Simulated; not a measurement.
# Li2Ta2Ge2O10, a composed functional: a self-consistent calculation at fixed positions

Program: an electronic-structure code (development build), plane waves with its own PAW datasets. The cell is strained, with displaced atoms. It was generated, and needn't be a real material.

## Input

Lengths are in Å, energies in eV and positions fractional. Keys for the starting density, mixing and convergence are left out.

```yaml
crystal:
  lattice:
    - [3.740922, 4.069884, -0.06684]
    - [3.651848, -3.986751, -0.033195]
    - [3.68994, 0.067533, -6.473686]
  atoms:
    - { symbol: Li, position: [0.305106, 0.681408, 0.247917] }
    - { symbol: Li, position: [0.703387, 0.311785, 0.735718] }
    - { symbol: Ta, position: [0.985472, 0.999235, 0.002527] }
    - { symbol: Ta, position: [0.992627, 0.015507, 0.516868] }
    - { symbol: Ge, position: [0.356433, 0.637684, 0.764723] }
    - { symbol: Ge, position: [0.631674, 0.339964, 0.24516] }
    - { symbol: O, position: [0.095386, 0.946592, 0.246898] }
    - { symbol: O, position: [0.92011, 0.094944, 0.744745] }
    - { symbol: O, position: [0.693533, 0.701421, 0.149256] }
    - { symbol: O, position: [0.303195, 0.290619, 0.348295] }
    - { symbol: O, position: [0.305238, 0.286852, 0.833696] }
    - { symbol: O, position: [0.713074, 0.70405, 0.651707] }
    - { symbol: O, position: [0.223034, 0.766464, 0.941734] }
    - { symbol: O, position: [0.255903, 0.752973, 0.54932] }
    - { symbol: O, position: [0.740708, 0.24314, 0.062256] }
    - { symbol: O, position: [0.745742, 0.251748, 0.444315] }
kpoints:
  mp_grid: { grid: [4, 4, 3], shift: [0.5, 0.5, 0.0] }
magnetization:
  spin_polarized: false
scf:
  occupations: { method: fermi_dirac }
  lower_state_search: "off"
hamiltonian:
  pseudopotentials: { kind: paw }
  xc:
    exchange: { pbe: { weight: 1.0, kappa: 0.711, mu: 0.279 } }
    correlation: lyp
basis:
  ecutwfc: 420
```

## Result

- Free energy: -34777.1957 eV per cell, -2173.5747 eV per atom (its zero depends on the PAW datasets)
- Energy extrapolated to zero smearing: -34777.1957 eV per cell
- Valence electrons: 120
- k-points at the start of the run: 24
- Spin: not polarised

Electrons near each atom are the smooth valence density's integral over a sphere (radii in Å: Li 1.40, Ta 1.40, Ge 1.40, O 0.95). The spheres may overlap, only waves up to 11 Å⁻¹ are summed, and the values aren't ionic charges.

| Atom | Electrons |
|---|---|
| Li 1 | 3.36 |
| Li 2 | 3.77 |
| Ta 3 | 11.96 |
| Ta 4 | 12.17 |
| Ge 5 | 14.93 |
| Ge 6 | 15.92 |
| O 7 | 5.76 |
| O 8 | 5.96 |
| O 9 | 5.88 |
| O 10 | 6.00 |
| O 11 | 5.85 |
| O 12 | 5.87 |
| O 13 | 5.91 |
| O 14 | 5.72 |
| O 15 | 6.00 |
| O 16 | 5.80 |

Long-wave Fourier components of the smooth valence density, as its integral over the cell times exp(-iG·r), in electrons:

| h k l | d, Å | Re | Im |
|---|---|---|---|
| 0 0 1 | 6.423 | 0.62 | 0.83 |
| 1 0 1 | 5.089 | 14.8 | 2.64 |
| 1 0 0 | 5.035 | 5.23 | 0.48 |
| 0 1 1 | 4.974 | -16.6 | 1.39 |
| 0 1 0 | 4.961 | 8.04 | -3.31 |
| 1 -1 0 | 4.027 | 14.1 | -0.03 |
| 1 1 1 | 3.696 | 1.94 | 1.61 |
| 1 -1 1 | 3.424 | -24.5 | 0.19 |
| 1 0 2 | 3.405 | 42.6 | -0.03 |
| 1 -1 -1 | 3.400 | 24.3 | -1.98 |
| 0 1 2 | 3.358 | 35.3 | 0.53 |
| 1 0 -1 | 3.357 | -13.3 | -2.35 |
| 0 1 -1 | 3.346 | 14.6 | 2.59 |
| 1 1 2 | 3.221 | -8.73 | -1.12 |

This state isn't known to be the ground state.
